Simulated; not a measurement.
# Ca2H2Br2, PBE: a self-consistent calculation at fixed positions

Program: an electronic-structure code (development build), plane waves with its own PAW datasets. The cell is disordered. It was generated, and needn't be a real material.

## Input

Lengths are in Å, energies in eV and positions fractional. Keys for the starting density, mixing and convergence are left out.

```yaml
crystal:
  lattice:
    - [4.346316, -0.423916, -0.015142]
    - [0.512911, 4.857536, -0.361665]
    - [0.906416, 0.204171, 5.609522]
  atoms:
    - { symbol: Ca, position: [0.658783, 0.24061, 0.592767] }
    - { symbol: Ca, position: [0.068532, 0.384316, 0.048017] }
    - { symbol: H, position: [0.242402, 0.94438, 0.824815] }
    - { symbol: H, position: [0.930682, 0.808172, 0.858211] }
    - { symbol: Br, position: [0.080511, 0.737281, 0.495468] }
    - { symbol: Br, position: [0.522576, 0.936189, 0.146269] }
kpoints:
  mp_grid: { grid: [4, 4, 3], shift: [0.0, 0.5, 0.5] }
magnetization:
  spin_polarized: false
scf:
  occupations: { method: fermi_dirac }
  lower_state_search: "off"
hamiltonian:
  pseudopotentials: { kind: paw }
  xc: pbe
basis:
  ecutwfc: 420
```

## Result

- Free energy: -9232.4207 eV per cell, -1538.7368 eV per atom (its zero depends on the PAW datasets)
- Energy extrapolated to zero smearing: -9232.3675 eV per cell
- Valence electrons: 36
- k-points at the start of the run: 24
- Spin: not polarised

Electrons near each atom are the smooth valence density's integral over a sphere (radii in Å: Ca 1.40, H 0.66, Br 1.40). The spheres may overlap, only waves up to 11 Å⁻¹ are summed, and the values aren't ionic charges.

| Atom | Electrons |
|---|---|
| Ca 1 | 8.39 |
| Ca 2 | 8.42 |
| H 3 | 0.57 |
| H 4 | 0.56 |
| Br 5 | 6.15 |
| Br 6 | 6.11 |

Long-wave Fourier components of the smooth valence density, as its integral over the cell times exp(-iG·r), in electrons:

| h k l | d, Å | Re | Im |
|---|---|---|---|
| 0 0 1 | 5.619 | -0.11 | -0.89 |
| 0 1 0 | 4.897 | 0.22 | -4.49 |
| 1 0 0 | 4.316 | 2.96 | 0.88 |
| 0 1 -1 | 3.732 | -4.83 | -0.82 |
| 1 0 1 | 3.706 | 0.34 | -5.21 |
| 0 1 1 | 3.652 | 0.94 | -1.41 |
| 1 1 0 | 3.256 | -2.73 | 4.01 |
| 1 -1 0 | 3.220 | -11.7 | 0.12 |
| 1 0 -1 | 3.196 | 6.07 | -4.39 |
| 1 -1 1 | 2.962 | 7.38 | 9.86 |
| 1 1 1 | 2.948 | -14.0 | -0.80 |
| 0 0 2 | 2.809 | 7.77 | -8.91 |
| 1 1 -1 | 2.703 | -7.93 | -11.9 |
| 1 -1 -1 | 2.651 | -2.42 | 8.36 |

This state isn't known to be the ground state.
